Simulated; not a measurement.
# Cr4Sc4O8, PBE +U: a self-consistent calculation at fixed positions

Program: an electronic-structure code (development build), plane waves with its own PAW datasets. The cell is a known structure type with other elements put in, at an estimated volume. It was generated, and needn't be a real material.

## Input

Lengths are in Å, energies in eV and positions fractional. Keys for the starting density, mixing and convergence are left out.

```yaml
crystal:
  lattice:
    - [0.0, 5.55183303, 0.0]
    - [-1.60267768, 2.77591651, 11.36266001]
    - [1.60267768, 2.77591651, 11.36266001]
  atoms:
    - { symbol: Cr, position: [0.20835, 0.12505, 0.12495], spin: 3.0 }
    - { symbol: Cr, position: [0.70835, 0.62505, 0.62495], spin: -3.0 }
    - { symbol: Cr, position: [0.29165, 0.37505, 0.37495], spin: 3.0 }
    - { symbol: Cr, position: [0.79165, 0.87505, 0.87495], spin: -3.0 }
    - { symbol: Sc, position: [0.0, 0.0, 0.0] }
    - { symbol: Sc, position: [0.5, 0.5, 0.5] }
    - { symbol: Sc, position: [0.25, 0.75, 0.75] }
    - { symbol: Sc, position: [0.75, 0.25, 0.25] }
    - { symbol: O, position: [0.2886, 0.0448, 0.0447] }
    - { symbol: O, position: [0.7886, 0.5448, 0.5447] }
    - { symbol: O, position: [0.3719, 0.2948, 0.2947] }
    - { symbol: O, position: [0.8719, 0.7948, 0.7947] }
    - { symbol: O, position: [0.1281, 0.2053, 0.2052] }
    - { symbol: O, position: [0.6281, 0.7053, 0.7052] }
    - { symbol: O, position: [0.21145, 0.45525, 0.45525] }
    - { symbol: O, position: [0.71145, 0.95525, 0.95525] }
kpoints:
  mp_grid: { grid: [4, 6, 6], shift: [0.0, 0.5, 0.5] }
magnetization:
  spin_polarized: true
scf:
  occupations: { method: fermi_dirac }
hamiltonian:
  pseudopotentials: { kind: paw }
  xc: pbe
  hubbard:
    projectors: all-electron-ortho-atomic
    sites: [{ species: Cr, l: d, u_eff: 3.42 }]
basis:
  ecutwfc: 420
```

## Result

- Free energy: -26605.3289 eV per cell, -1662.8331 eV per atom (its zero depends on the PAW datasets)
- Energy extrapolated to zero smearing: -26605.3099 eV per cell
- Valence electrons: 148
- k-points at the start of the run: 72
- Spin: collinear
- Total spin moment of the cell: about 0.0 μB

Electrons near each atom are the smooth valence density's integral over a sphere (radii in Å: Cr 1.40, Sc 1.40, O 0.95). The spheres may overlap, only waves up to 11 Å⁻¹ are summed, and the values aren't ionic charges. The spin moments are the program's own, from other spheres that don't overlap.

| Atom | Electrons | Spin moment, μB |
|---|---|---|
| Cr 1 | 13.85 | 2.80 |
| Cr 2 | 13.85 | -2.80 |
| Cr 3 | 13.85 | 2.80 |
| Cr 4 | 13.85 | -2.80 |
| Sc 5 | 10.09 | 0.00 |
| Sc 6 | 10.09 | 0.00 |
| Sc 7 | 10.09 | 0.01 |
| Sc 8 | 10.09 | -0.01 |
| O 9 | 5.83 | -0.01 |
| O 10 | 5.83 | 0.01 |
| O 11 | 5.83 | -0.01 |
| O 12 | 5.83 | 0.01 |
| O 13 | 5.83 | -0.01 |
| O 14 | 5.83 | 0.01 |
| O 15 | 5.83 | -0.01 |
| O 16 | 5.83 | 0.01 |

Long-wave Fourier components of the smooth valence density, as its integral over the cell times exp(-iG·r), in electrons:

| h k l | d, Å | Re | Im |
|---|---|---|---|
| 0 2 2 | 5.681 | 6.46 | 0.00 |
| 0 4 4 | 2.841 | 38.8 | 0.00 |
| 1 0 1 | 2.776 | -11.5 | -0.01 |
| 1 1 0 | 2.776 | -11.5 | 0.01 |
| 2 1 1 | 2.776 | -11.5 | 0.00 |
| 1 -1 0 | 2.697 | 45.8 | 0.01 |
| 1 0 -1 | 2.697 | 45.8 | -0.01 |
| 1 1 2 | 2.697 | -45.8 | -0.01 |
| 1 2 1 | 2.697 | -45.8 | 0.01 |
| 2 0 0 | 2.697 | -45.7 | 0.00 |
| 2 2 2 | 2.697 | 45.7 | 0.00 |
| 1 -2 -1 | 2.494 | 30.9 | 0.00 |
| 1 -1 -2 | 2.494 | 30.9 | 0.00 |
| 1 2 3 | 2.494 | 30.9 | 0.01 |

This state isn't known to be the ground state.
